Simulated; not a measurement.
# Al2Ge4Yb4, PBE +U: a self-consistent calculation at fixed positions

Program: an electronic-structure code (development build), plane waves with its own PAW datasets. The cell is a known structure type with other elements put in, then strained and with its atoms displaced. It was generated, and needn't be a real material.

## Input

Lengths are in Å, energies in eV and positions fractional. Keys for the starting density, mixing and convergence are left out.

```yaml
crystal:
  lattice:
    - [-0.230256, 5.581792, -0.155225]
    - [4.896004, -2.996007, 0.139991]
    - [1.772449, 0.125172, -7.121676]
  atoms:
    - { symbol: Al, position: [0.164724, 0.977881, 0.231358] }
    - { symbol: Al, position: [0.829696, 0.991051, 0.741096] }
    - { symbol: Ge, position: [0.211441, 0.258244, 0.489764] }
    - { symbol: Ge, position: [0.052409, 0.720064, 0.987291] }
    - { symbol: Ge, position: [0.688467, 0.696612, 0.507308] }
    - { symbol: Ge, position: [0.969196, 0.159957, 0.050668] }
    - { symbol: Yb, position: [0.445133, 0.661964, 0.152982] }
    - { symbol: Yb, position: [0.800146, 0.315515, 0.383415] }
    - { symbol: Yb, position: [0.493745, 0.284355, 0.820973] }
    - { symbol: Yb, position: [0.232629, 0.652513, 0.690944] }
kpoints:
  mp_grid: { grid: [4, 4, 3], shift: [0.0, 0.0, 0.0] }
magnetization:
  spin_polarized: true
scf:
  occupations: { method: fermi_dirac }
hamiltonian:
  pseudopotentials: { kind: paw }
  xc: pbe
  hubbard:
    projectors: all-electron-ortho-atomic
    sites: [{ species: Yb, l: f, u_eff: 2.74 }]
basis:
  ecutwfc: 420
```

## Result

- Free energy: -73434.8745 eV per cell, -7343.4874 eV per atom (its zero depends on the PAW datasets)
- Energy extrapolated to zero smearing: -73434.7534 eV per cell
- Valence electrons: 158
- k-points at the start of the run: 26
- Spin: collinear, with every site's spin moment under 0.01 μB

Electrons near each atom are the smooth valence density's integral over a sphere (radii in Å: Al 1.40, Ge 1.40, Yb 1.40). The spheres may overlap, only waves up to 11 Å⁻¹ are summed, and the values aren't ionic charges.

| Atom | Electrons |
|---|---|
| Al 1 | 2.43 |
| Al 2 | 2.40 |
| Ge 3 | 13.41 |
| Ge 4 | 13.25 |
| Ge 5 | 13.32 |
| Ge 6 | 13.30 |
| Yb 7 | 22.33 |
| Yb 8 | 22.28 |
| Yb 9 | 22.28 |
| Yb 10 | 22.36 |

Long-wave Fourier components of the smooth valence density, as its integral over the cell times exp(-iG·r), in electrons:

| h k l | d, Å | Re | Im |
|---|---|---|---|
| 0 0 1 | 7.136 | -2.76 | 4.40 |
| 1 -1 0 | 4.982 | -5.46 | 12.9 |
| 0 1 0 | 4.639 | -31.6 | -3.19 |
| 1 0 0 | 4.582 | -7.89 | -10.5 |
| 0 1 1 | 4.381 | 9.41 | 8.74 |
| 1 -1 -1 | 4.237 | -23.5 | 0.40 |
| 1 0 1 | 4.170 | 22.0 | -19.7 |
| 1 -1 1 | 3.948 | 25.0 | -6.49 |
| 1 0 -1 | 3.603 | -23.1 | -4.18 |
| 0 0 2 | 3.568 | 9.34 | -1.79 |
| 0 1 -1 | 3.533 | 10.7 | 13.2 |
| 0 1 2 | 3.210 | 56.5 | -2.35 |
| 1 0 2 | 3.062 | 2.15 | 16.2 |
| 1 -1 -2 | 3.010 | -19.3 | 9.95 |

This state isn't known to be the ground state.
